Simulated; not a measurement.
# Ce2Dy4, PBE: a self-consistent calculation at fixed positions

Program: an electronic-structure code (development build), plane waves with its own PAW datasets. The cell is disordered. It was generated, and needn't be a real material.

## Input

Lengths are in Å, energies in eV and positions fractional. Keys for the starting density, mixing and convergence are left out.

```yaml
crystal:
  lattice:
    - [5.274275, 1.031955, -0.977051]
    - [-0.027779, 6.52106, 0.118074]
    - [-0.544493, -1.417798, 5.38211]
  atoms:
    - { symbol: Ce, position: [0.451829, 0.219288, 0.208509] }
    - { symbol: Ce, position: [0.055468, 0.135632, 0.537375] }
    - { symbol: Dy, position: [0.48833, 0.749858, 0.29799] }
    - { symbol: Dy, position: [0.856134, 0.383983, 0.018348] }
    - { symbol: Dy, position: [0.836975, 0.855296, 0.978708] }
    - { symbol: Dy, position: [0.325054, 0.560072, 0.679643] }
kpoints:
  mp_grid: { grid: [4, 3, 4], shift: [0.5, 0.0, 0.0] }
magnetization:
  spin_polarized: false
scf:
  occupations: { method: fermi_dirac }
  lower_state_search: "off"
hamiltonian:
  pseudopotentials: { kind: paw }
  xc: pbe
basis:
  ecutwfc: 420
```

## Result

- Free energy: -55557.0374 eV per cell, -9259.5062 eV per atom (its zero depends on the PAW datasets)
- Energy extrapolated to zero smearing: -55555.5514 eV per cell
- Valence electrons: 104
- k-points at the start of the run: 24
- Spin: not polarised

Electrons near each atom are the smooth valence density's integral over a sphere (radii in Å: Ce 1.40, Dy 1.40). The spheres may overlap, only waves up to 11 Å⁻¹ are summed, and the values aren't ionic charges.

| Atom | Electrons |
|---|---|
| Ce 1 | 9.56 |
| Ce 2 | 9.46 |
| Dy 3 | 18.03 |
| Dy 4 | 18.09 |
| Dy 5 | 18.01 |
| Dy 6 | 18.02 |

Long-wave Fourier components of the smooth valence density, as its integral over the cell times exp(-iG·r), in electrons:

| h k l | d, Å | Re | Im |
|---|---|---|---|
| 0 1 0 | 6.295 | -10.7 | 9.86 |
| 0 0 1 | 5.211 | 15.1 | -6.89 |
| 1 0 0 | 5.151 | -5.38 | 5.89 |
| 0 1 -1 | 4.455 | -1.36 | 9.21 |
| 1 0 -1 | 4.329 | 7.16 | 16.8 |
| 1 1 0 | 4.236 | 7.36 | -6.55 |
| 1 1 -1 | 4.091 | 6.86 | -5.13 |
| 1 -1 0 | 3.776 | 6.66 | 25.0 |
| 0 1 1 | 3.683 | 1.84 | -11.8 |
| 1 0 1 | 3.233 | 24.0 | 41.3 |
| 1 -1 -1 | 3.203 | 0.85 | -19.6 |
| 0 2 0 | 3.148 | -10.4 | 9.94 |
| 0 2 -1 | 2.956 | -9.24 | 8.48 |
| 1 -1 1 | 2.931 | -8.05 | -7.46 |

This state isn't known to be the ground state.
